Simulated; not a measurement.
# Mn2F6K2, r2SCAN +U: a self-consistent calculation at fixed positions

Program: an electronic-structure code (development build), plane waves with its own PAW datasets. The cell matches entry 4030699 of the Crystallography Open Database, at 0.972 times its volume per atom.

## Input

Lengths are in Å, energies in eV and positions fractional. Keys for the starting density, mixing and convergence are left out.

```yaml
crystal:
  lattice:
    - [4.144855, 4.144855, 0.0]
    - [0.0, 4.144855, 4.144855]
    - [4.144855, 0.0, 4.144855]
  atoms:
    - { symbol: Mn, position: [0.25, 0.25, 0.25], spin: 4.5 }
    - { symbol: Mn, position: [0.75, 0.75, 0.75], spin: 4.5 }
    - { symbol: F, position: [0.0, 0.5, 0.0], spin: 0.0 }
    - { symbol: F, position: [0.5, 0.0, 0.5], spin: 0.0 }
    - { symbol: F, position: [0.0, 0.0, 0.5], spin: 0.0 }
    - { symbol: F, position: [0.5, 0.5, 0.0], spin: 0.0 }
    - { symbol: F, position: [0.0, 0.5, 0.5], spin: 0.0 }
    - { symbol: F, position: [0.5, 0.0, 0.0], spin: 0.0 }
    - { symbol: K, position: [0.0, 0.0, 0.0], spin: 0.0 }
    - { symbol: K, position: [0.5, 0.5, 0.5], spin: 0.0 }
kpoints:
  mp_grid: { grid: [4, 4, 4], shift: [0.0, 0.0, 0.0] }
magnetization:
  spin_polarized: true
scf:
  occupations: { method: methfessel_paxton, width: 0.1322 }
  lower_state_search: full
hamiltonian:
  pseudopotentials: { kind: paw }
  xc: r2scan
  hubbard:
    projectors: all-electron-ortho-atomic
    sites: [{ species: Mn, l: d, u: 5.15, j: 0.86 }]
basis:
  ecutwfc: 500
```

## Result

- Free energy: -15763.0205 eV per cell, -1576.3021 eV per atom (its zero depends on the PAW datasets)
- Energy extrapolated to zero smearing: -15763.0205 eV per cell
- Valence electrons: 90
- k-points at the start of the run: 36 (the crystal's symmetry wasn't imposed)
- Spin: collinear
- Total spin moment of the cell: about 0.0 μB

Electrons near each atom are the smooth valence density's integral over a sphere (radii in Å: Mn 1.40, F 0.96, K 1.40). The spheres may overlap, only waves up to 11 Å⁻¹ are summed, and the values aren't ionic charges. The spin moments are the program's own, from other spheres that don't overlap.

| Atom | Electrons | Spin moment, μB |
|---|---|---|
| Mn 1 | 14.28 | -4.23 |
| Mn 2 | 14.28 | 4.23 |
| F 3 | 6.77 | 0.00 |
| F 4 | 6.77 | 0.00 |
| F 5 | 6.77 | 0.00 |
| F 6 | 6.77 | 0.00 |
| F 7 | 6.77 | 0.00 |
| F 8 | 6.77 | 0.00 |
| K 9 | 7.82 | 0.00 |
| K 10 | 7.82 | 0.00 |

Long-wave Fourier components of the smooth valence density, as its integral over the cell times exp(-iG·r), in electrons:

| h k l | d, Å | Re | Im |
|---|---|---|---|
| 0 1 1 | 4.145 | -23.7 | 0.00 |
| 1 0 1 | 4.145 | -23.7 | 0.00 |
| 1 1 0 | 4.145 | -23.7 | 0.00 |
| 0 1 -1 | 2.931 | 19.3 | 0.00 |
| 1 0 -1 | 2.931 | 19.3 | 0.00 |
| 1 1 2 | 2.931 | 19.3 | 0.00 |
| 1 -1 0 | 2.931 | 19.3 | 0.00 |
| 1 2 1 | 2.931 | 19.3 | 0.00 |
| 2 1 1 | 2.931 | 19.3 | 0.00 |
| 0 0 2 | 2.393 | 18.6 | 0.00 |
| 0 2 0 | 2.393 | 18.6 | 0.00 |
| 2 0 0 | 2.393 | 18.6 | 0.00 |
| 2 2 2 | 2.393 | 18.6 | 0.00 |
| 0 2 2 | 2.072 | 47.2 | 0.00 |

This state isn't known to be the ground state.
